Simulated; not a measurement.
# Se4SnCrCu2, r2SCAN +U with spin-orbit coupling: a self-consistent calculation at fixed positions

Program: an electronic-structure code (development build), plane waves with its own PAW datasets. The cell is a known structure type with other elements put in, at an estimated volume. It was generated, and needn't be a real material.

## Input

Lengths are in Å, energies in eV and positions fractional. Keys for the starting density, mixing and convergence are left out.

```yaml
crystal:
  lattice:
    - [0.0, 5.778332, 0.0]
    - [5.778332, 0.0, 0.0]
    - [2.889166, 2.889166, -5.647833]
  atoms:
    - { symbol: Se, position: [0.39975, 0.39975, 0.7247] }
    - { symbol: Se, position: [0.60025, 0.12445, 0.2753] }
    - { symbol: Se, position: [0.87555, 0.87555, 0.7247] }
    - { symbol: Se, position: [0.12445, 0.60025, 0.2753] }
    - { symbol: Sn, position: [0.5, 0.5, 0.0] }
    - { symbol: Cr, position: [0.0, 0.0, 0.0], spin: 3, spin_axis: [0.41446, 0.41446, -0.81021] }
    - { symbol: Cu, position: [0.75, 0.25, 0.5], spin: 1, spin_axis: [0.41446, 0.41446, -0.81021] }
    - { symbol: Cu, position: [0.25, 0.75, 0.5], spin: 1, spin_axis: [0.41446, 0.41446, -0.81021] }
kpoints:
  mp_grid: { grid: [4, 4, 3], shift: [0.0, 0.0, 0.5] }
magnetization:
  noncollinear: true
  spin_orbit: true
scf:
  occupations: { method: fermi_dirac, width: 0.0207 }
hamiltonian:
  pseudopotentials: { kind: paw_fr }
  xc: r2scan
  hubbard:
    projectors: all-electron-ortho-atomic
    sites:
      - { species: Cr, l: d, u_eff: 5.15 }
      - { species: Cu, l: d, u_eff: 5.84 }
basis:
  ecutwfc: 500
```

## Result

- Free energy: -44569.0043 eV per cell, -5571.1255 eV per atom (its zero depends on the PAW datasets)
- Energy extrapolated to zero smearing: -44569.0043 eV per cell
- Valence electrons: 130
- k-points at the start of the run: 26
- Spin: spinor wavefunctions
- Total spin moment of the cell: about (1.7, 1.7, -3.2) μB

Electrons near each atom are the smooth valence density's integral over a sphere (radii in Å: Se 1.40, Sn 1.40, Cr 1.40, Cu 1.40). The spheres may overlap, only waves up to 11 Å⁻¹ are summed, and the values aren't ionic charges. The spin moments are the program's own, under a smooth weight round each atom that overlaps its neighbours', so an atom can show some of a neighbour's spin and they needn't add up to the total.

| Atom | Electrons | Spin moment (x, y, z), μB |
|---|---|---|
| Se 1 | 15.20 | -0.01, -0.01, 0.02 |
| Se 2 | 15.20 | -0.01, -0.01, 0.02 |
| Se 3 | 15.21 | -0.01, -0.01, 0.02 |
| Se 4 | 15.20 | -0.01, -0.01, 0.02 |
| Sn 5 | 12.37 | 0.00, 0.00, -0.01 |
| Cr 6 | 12.75 | 1.45, 1.45, -2.83 |
| Cu 7 | 18.66 | -0.01, -0.01, 0.01 |
| Cu 8 | 18.66 | -0.01, -0.01, 0.01 |

Eigenvalues of the Hubbard occupation matrices (spin and orbital together):

- Cr 6 3d: 0.01 0.02 0.05 0.05 0.07 0.29 0.99 0.99 0.99 0.99
- Cu 7 3d: 0.98 0.98 0.99 0.99 0.99 0.99 0.99 0.99 0.99 0.99
- Cu 8 3d: 0.98 0.98 0.99 0.99 0.99 0.99 0.99 0.99 0.99 0.99

Long-wave Fourier components of the smooth valence density, as its integral over the cell times exp(-iG·r), in electrons:

| h k l | d, Å | Re | Im |
|---|---|---|---|
| 0 0 1 | 5.648 | -20.3 | 0.00 |
| 0 1 0 | 5.144 | -2.07 | 0.00 |
| 0 1 1 | 5.144 | -2.07 | 0.00 |
| 1 0 0 | 5.144 | -2.07 | 0.00 |
| 1 0 1 | 5.144 | -2.07 | 0.00 |
| 1 1 1 | 4.086 | -11.6 | 0.00 |
| 1 -1 0 | 4.086 | -11.6 | 0.00 |
| 1 1 0 | 3.310 | 49.0 | 45.6 |
| 1 1 2 | 3.310 | 49.0 | -45.6 |
| 1 -1 1 | 3.310 | 49.0 | 45.6 |
| 1 -1 -1 | 3.310 | 49.0 | -45.6 |
| 0 1 2 | 3.155 | 4.14 | 0.00 |
| 0 1 -1 | 3.155 | 4.15 | 0.00 |
| 1 0 2 | 3.155 | 4.14 | 0.00 |

This state isn't known to be the ground state.
